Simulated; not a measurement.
# Mn2Bi2Ag3SI, r2SCAN: a self-consistent calculation at fixed positions

Program: an electronic-structure code (development build), plane waves with its own PAW datasets. The cell is a stack of two films. It was generated, and needn't be a real material.

## Input

Lengths are in Å, energies in eV and positions fractional. Keys for the starting density, mixing and convergence are left out.

```yaml
crystal:
  lattice:
    - [4.696354, 0.026379, 0.183603]
    - [-0.031603, -5.729635, -0.043047]
    - [0.345922, 0.067698, 8.577709]
  atoms:
    - { symbol: Mn, position: [0.747547, 0.394804, 0.195034], spin: 4.5 }
    - { symbol: Mn, position: [0.798062, 0.890921, 0.249759], spin: -4.5 }
    - { symbol: Bi, position: [0.313799, 0.596724, 0.079802] }
    - { symbol: Bi, position: [0.283795, 0.161115, 0.379405] }
    - { symbol: Ag, position: [0.96943, 0.947447, 0.611704] }
    - { symbol: Ag, position: [0.37094, 0.409851, 0.604331] }
    - { symbol: Ag, position: [0.855942, 0.390982, 0.874166] }
    - { symbol: S, position: [0.893447, 0.434028, 0.605887] }
    - { symbol: I, position: [0.402895, 0.94382, 0.838794] }
kpoints:
  mp_grid: { grid: [4, 3, 2], shift: [0.5, 0.0, 0.5] }
magnetization:
  spin_polarized: true
scf:
  occupations: { method: fermi_dirac, width: 0.103 }
hamiltonian:
  pseudopotentials: { kind: paw }
  xc: r2scan
basis:
  ecutwfc: 500
```

## Result

- Free energy: -63872.4426 eV per cell, -7096.9381 eV per atom (its zero depends on the PAW datasets)
- Energy extrapolated to zero smearing: -63872.3726 eV per cell
- Valence electrons: 140
- k-points at the start of the run: 12
- Spin: collinear
- Total spin moment of the cell: about -0.4 μB

Electrons near each atom are the smooth valence density's integral over a sphere (radii in Å: Mn 1.40, Bi 1.40, Ag 1.40, S 1.32, I 1.40). The spheres may overlap, only waves up to 11 Å⁻¹ are summed, and the values aren't ionic charges. The spin moments are the program's own, from other spheres that don't overlap.

| Atom | Electrons | Spin moment, μB |
|---|---|---|
| Mn 1 | 14.01 | 4.03 |
| Mn 2 | 13.76 | -4.47 |
| Bi 3 | 12.89 | 0.02 |
| Bi 4 | 13.03 | 0.01 |
| Ag 5 | 17.97 | -0.01 |
| Ag 6 | 18.34 | 0.00 |
| Ag 7 | 18.11 | 0.01 |
| S 8 | 5.56 | -0.01 |
| I 9 | 15.11 | 0.01 |

Long-wave Fourier components of the smooth valence density, as its integral over the cell times exp(-iG·r), in electrons:

| h k l | d, Å | Re | Im |
|---|---|---|---|
| 0 0 1 | 8.557 | -4.35 | 8.54 |
| 0 1 0 | 5.729 | -5.95 | -14.4 |
| 0 1 -1 | 4.793 | -19.0 | 8.55 |
| 0 1 1 | 4.728 | -12.3 | 10.5 |
| 1 0 0 | 4.685 | 3.65 | 2.28 |
| 0 0 2 | 4.279 | -13.6 | -13.1 |
| 1 0 1 | 4.254 | 5.61 | 15.5 |
| 1 0 -1 | 3.979 | -18.3 | 9.04 |
| 1 -1 0 | 3.645 | 6.75 | -5.82 |
| 1 1 0 | 3.609 | 8.99 | -2.40 |
| 0 1 -2 | 3.453 | -20.7 | -19.4 |
| 1 -1 1 | 3.443 | -40.5 | -5.23 |
| 0 1 2 | 3.404 | -2.69 | 13.9 |
| 1 1 1 | 3.388 | 10.7 | -21.9 |

This state isn't known to be the ground state.
